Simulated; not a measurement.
# Be6K6, PBE: a self-consistent calculation at fixed positions

Program: an electronic-structure code (development build), plane waves with its own PAW datasets. The cell is a slab in vacuum. It was generated, and needn't be a real material.

## Input

Lengths are in Å, energies in eV and positions fractional. Keys for the starting density, mixing and convergence are left out.

```yaml
crystal:
  lattice:
    - [4.018906, 0.0, 0.0]
    - [1.995506, -3.54355, 0.0]
    - [0.0, 0.0, 30.635728]
  atoms:
    - { symbol: Be, position: [0.140924, 0.117693, 0.038276] }
    - { symbol: Be, position: [0.456196, 0.439723, 0.147005] }
    - { symbol: Be, position: [0.815416, 0.731567, 0.251595] }
    - { symbol: Be, position: [0.153036, 0.053826, 0.360112] }
    - { symbol: Be, position: [0.477924, 0.374482, 0.464931] }
    - { symbol: Be, position: [0.833612, 0.66822, 0.572257] }
    - { symbol: K, position: [0.467017, 0.447465, 0.067365] }
    - { symbol: K, position: [0.800154, 0.752718, 0.173586] }
    - { symbol: K, position: [0.11941, 0.085679, 0.276848] }
    - { symbol: K, position: [0.446146, 0.393549, 0.385884] }
    - { symbol: K, position: [0.807058, 0.682385, 0.489967] }
    - { symbol: K, position: [0.150733, 0.999202, 0.598527] }
kpoints:
  mp_grid: { grid: [5, 5, 1], shift: [0.5, 0.0, 0.0] }
magnetization:
  spin_polarized: false
scf:
  occupations: { method: fermi_dirac }
  lower_state_search: "off"
hamiltonian:
  pseudopotentials: { kind: paw }
  xc: pbe
basis:
  ecutwfc: 420
```

## Result

- Free energy: -9752.6371 eV per cell, -812.7198 eV per atom (its zero depends on the PAW datasets)
- Energy extrapolated to zero smearing: -9752.4556 eV per cell
- Valence electrons: 66
- k-points at the start of the run: 13
- Spin: not polarised

Electrons near each atom are the smooth valence density's integral over a sphere (radii in Å: Be 1.31, K 1.40). The spheres may overlap, only waves up to 11 Å⁻¹ are summed, and the values aren't ionic charges.

| Atom | Electrons |
|---|---|
| Be 1 | 1.39 |
| Be 2 | 1.53 |
| Be 3 | 1.55 |
| Be 4 | 1.52 |
| Be 5 | 1.55 |
| Be 6 | 1.54 |
| K 7 | 8.08 |
| K 8 | 8.11 |
| K 9 | 8.09 |
| K 10 | 8.11 |
| K 11 | 8.09 |
| K 12 | 8.03 |

Long-wave Fourier components of the smooth valence density, as its integral over the cell times exp(-iG·r), in electrons:

| h k l | d, Å | Re | Im |
|---|---|---|---|
| 0 0 1 | 30.636 | -14.0 | -26.8 |
| 0 0 2 | 15.318 | 7.11 | -10.8 |
| 0 0 3 | 10.212 | -3.63 | -0.28 |
| 0 0 4 | 7.659 | -3.42 | -7.72 |
| 0 0 5 | 6.127 | 3.84 | -4.61 |
| 0 0 6 | 5.106 | -5.43 | -0.42 |
| 0 0 7 | 4.377 | -3.25 | -8.85 |
| 0 0 8 | 3.829 | 3.43 | -2.15 |
| 0 1 0 | 3.544 | -1.97 | 2.42 |
| 0 1 1 | 3.520 | -4.88 | 1.90 |
| 0 1 -1 | 3.520 | -3.26 | -5.21 |
| 1 0 0 | 3.502 | 0.33 | -0.98 |
| 1 1 0 | 3.490 | 1.56 | -1.01 |
| 1 0 1 | 3.479 | -3.59 | 3.26 |

This state isn't known to be the ground state.
